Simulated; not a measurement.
# Hf2Co4Sn2, PBEsol with spin-orbit coupling: a self-consistent calculation at fixed positions

Program: an electronic-structure code (development build), plane waves with its own PAW datasets. The cell is strained, with displaced atoms. It was generated, and needn't be a real material.

## Input

Lengths are in Å, energies in eV and positions fractional. Keys for the starting density, mixing and convergence are left out.

```yaml
crystal:
  lattice:
    - [-2.948464, 0.050717, 3.050794]
    - [3.113468, -0.007099, 3.215798]
    - [-0.057816, 6.147002, 0.043618]
  atoms:
    - { symbol: Hf, position: [0.994034, 0.989959, 0.00535] }
    - { symbol: Hf, position: [0.504381, 0.517917, 0.498807] }
    - { symbol: Co, position: [2.8e-05, 0.494959, 0.246959] }
    - { symbol: Co, position: [0.501347, 0.003986, 0.746187] }
    - { symbol: Co, position: [0.006792, 0.505472, 0.755882] }
    - { symbol: Co, position: [0.492701, 0.998362, 0.243518] }
    - { symbol: Sn, position: [0.009621, 0.994563, 0.49397] }
    - { symbol: Sn, position: [0.495424, 0.495087, 0.997827] }
kpoints:
  mp_grid: { grid: [4, 4, 3], shift: [0.5, 0.0, 0.0] }
magnetization:
  noncollinear: true
  spin_orbit: true
scf:
  occupations: { method: fermi_dirac, width: 0.0289 }
hamiltonian:
  pseudopotentials: { kind: paw_fr }
  xc: pbesol
basis:
  ecutwfc: 420
```

## Result

- Free energy: -63512.1287 eV per cell, -7939.0161 eV per atom (its zero depends on the PAW datasets)
- Energy extrapolated to zero smearing: -63512.1183 eV per cell
- Valence electrons: 148
- k-points at the start of the run: 24
- Spin: spinor wavefunctions, with every site's spin moment under 0.01 μB

Electrons near each atom are the smooth valence density's integral over a sphere (radii in Å: Hf 1.40, Co 1.39, Sn 1.40). The spheres may overlap, only waves up to 11 Å⁻¹ are summed, and the values aren't ionic charges.

| Atom | Electrons |
|---|---|
| Hf 1 | 24.27 |
| Hf 2 | 24.23 |
| Co 3 | 17.01 |
| Co 4 | 16.96 |
| Co 5 | 16.97 |
| Co 6 | 17.03 |
| Sn 7 | 12.60 |
| Sn 8 | 12.63 |

Long-wave Fourier components of the smooth valence density, as the integral over the cell of the density times exp(-iG·r), in electrons:

| h k l | d, Å | Re | Im |
|---|---|---|---|
| 0 0 1 | 6.146 | 1.15 | -1.25 |
| 0 1 0 | 4.474 | 0.11 | 3.60 |
| 1 0 0 | 4.239 | -0.01 | -0.74 |
| 0 1 -1 | 3.623 | 19.6 | -0.57 |
| 0 1 1 | 3.610 | 18.9 | -2.54 |
| 1 0 1 | 3.529 | 20.2 | -0.59 |
| 1 0 -1 | 3.452 | 20.3 | 1.44 |
| 1 1 0 | 3.130 | 0.77 | -0.13 |
| 0 0 2 | 3.073 | 0.77 | -1.27 |
| 1 -1 0 | 3.027 | 0.48 | 0.09 |
| 1 1 1 | 2.806 | -3.23 | 3.81 |
| 1 1 -1 | 2.772 | 1.58 | 5.44 |
| 1 -1 1 | 2.737 | -0.77 | -1.98 |
| 1 -1 -1 | 2.695 | -0.80 | -0.26 |

This state isn't known to be the ground state.
